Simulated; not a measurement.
# YRbS2, r2SCAN: a self-consistent calculation at fixed positions

Program: an electronic-structure code (development build), plane waves with its own PAW datasets. The cell is a slab in vacuum. It was generated, and needn't be a real material.

## Input

Lengths are in Å, energies in eV and positions fractional. Keys for the starting density, mixing and convergence are left out.

```yaml
crystal:
  lattice:
    - [4.101444, 0.0, 0.0]
    - [-2.152881, -7.770338, 0.0]
    - [0.0, 0.0, 19.55383691]
  atoms:
    - { symbol: "Y", position: [0.457169, 0.511352, 0.4346973] }
    - { symbol: Rb, position: [0.71696, 0.041068, 0.5248339] }
    - { symbol: S, position: [0.390071, 0.369105, 0.56530271] }
    - { symbol: S, position: [0.008758, 0.711968, 0.48897348] }
kpoints:
  mp_grid: { grid: [5, 3, 1], shift: [0.5, 0.0, 0.0] }
magnetization:
  spin_polarized: false
scf:
  occupations: { method: fermi_dirac }
  lower_state_search: "off"
hamiltonian:
  pseudopotentials: { kind: paw }
  xc: r2scan
efield:
  axis: 3
  dipole_correction: true
basis:
  ecutwfc: 500
```

## Result

- Free energy: -8952.0233 eV per cell, -2238.0058 eV per atom (its zero depends on the PAW datasets)
- Energy extrapolated to zero smearing: -8951.9612 eV per cell
- Valence electrons: 32
- k-points at the start of the run: 8
- Spin: not polarised

Electrons near each atom are the smooth valence density's integral over a sphere (radii in Å: Y 1.40, Rb 1.40, S 1.32). The spheres may overlap, only waves up to 11 Å⁻¹ are summed, and the values aren't ionic charges.

| Atom | Electrons |
|---|---|
| Y 1 | 8.72 |
| Rb 2 | 7.46 |
| S 3 | 5.06 |
| S 4 | 5.22 |

Long-wave Fourier components of the smooth valence density, as its integral over the cell times exp(-iG·r), in electrons:

| h k l | d, Å | Re | Im |
|---|---|---|---|
| 0 0 1 | 19.554 | -29.8 | -0.83 |
| 0 0 2 | 9.777 | 24.1 | 1.25 |
| 0 1 0 | 7.770 | -7.00 | 0.05 |
| 0 1 1 | 7.221 | 8.46 | 2.90 |
| 0 1 -1 | 7.221 | 3.30 | -3.58 |
| 0 0 3 | 6.518 | -16.5 | -1.19 |
| 0 1 2 | 6.083 | -7.53 | -4.74 |
| 0 1 -2 | 6.083 | 1.63 | 6.87 |
| 0 1 3 | 4.994 | 4.84 | 5.42 |
| 0 1 -3 | 4.994 | -6.35 | -9.23 |
| 0 0 4 | 4.888 | 9.04 | 0.77 |
| 0 1 4 | 4.138 | -1.42 | -5.18 |
| 0 1 -4 | 4.138 | 9.70 | 10.3 |
| 1 -1 0 | 3.978 | 6.54 | 2.86 |

This state isn't known to be the ground state.
